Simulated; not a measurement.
# F3VK, r2SCAN: a self-consistent calculation at fixed positions

Program: an electronic-structure code (development build), plane waves with its own PAW datasets. The cell is a crystal's, with a point defect. It was generated, and needn't be a real material.

## Input

Lengths are in Å, energies in eV and positions fractional. Keys for the starting density, mixing and convergence are left out.

```yaml
crystal:
  lattice:
    - [4.145502, -0.041826, -0.175424]
    - [-0.041826, 4.24578, -0.059573]
    - [-0.175424, -0.059573, 4.02942]
  atoms:
    - { symbol: F, position: [0.499868, 0.514102, 0.495254] }
    - { symbol: F, position: [0.521634, 0.483639, 0.009159] }
    - { symbol: F, position: [0.977517, 0.483578, 0.48575] }
    - { symbol: V, position: [0.500023, 0.015105, 0.519991] }
    - { symbol: K, position: [0.996052, 0.975001, 0.030722] }
kpoints:
  mp_grid: { grid: [4, 4, 5], shift: [0.0, 0.0, 0.5] }
magnetization:
  spin_polarized: false
scf:
  occupations: { method: fermi_dirac }
  lower_state_search: "off"
hamiltonian:
  pseudopotentials: { kind: paw }
  xc: r2scan
basis:
  ecutwfc: 500
```

## Result

- Free energy: -6883.0444 eV per cell, -1376.6089 eV per atom (its zero depends on the PAW datasets)
- Energy extrapolated to zero smearing: -6882.9498 eV per cell
- Valence electrons: 43
- k-points at the start of the run: 42
- Spin: not polarised

Electrons near each atom are the smooth valence density's integral over a sphere (radii in Å: F 0.96, V 1.40, K 1.40). The spheres may overlap, only waves up to 11 Å⁻¹ are summed, and the values aren't ionic charges.

| Atom | Electrons |
|---|---|
| F 1 | 6.70 |
| F 2 | 6.66 |
| F 3 | 6.66 |
| V 4 | 11.61 |
| K 5 | 7.95 |

Long-wave Fourier components of the smooth valence density, as its integral over the cell times exp(-iG·r), in electrons:

| h k l | d, Å | Re | Im |
|---|---|---|---|
| 0 1 0 | 4.244 | -2.65 | -0.72 |
| 1 0 0 | 4.133 | -9.58 | 1.87 |
| 0 0 1 | 4.017 | -9.55 | -1.06 |
| 1 0 -1 | 3.013 | 7.55 | 2.16 |
| 1 -1 0 | 2.994 | 1.97 | -2.43 |
| 0 1 -1 | 2.962 | 1.92 | 0.01 |
| 1 1 0 | 2.929 | 2.17 | -0.30 |
| 0 1 1 | 2.874 | 2.16 | 2.03 |
| 1 0 1 | 2.764 | 7.22 | -1.79 |
| 1 1 -1 | 2.465 | 15.9 | 3.16 |
| 1 -1 -1 | 2.449 | 15.8 | 0.34 |
| 1 -1 1 | 2.354 | 15.0 | -2.80 |
| 1 1 1 | 2.280 | 14.5 | -0.15 |
| 0 2 0 | 2.122 | 22.0 | 0.75 |

This state isn't known to be the ground state.
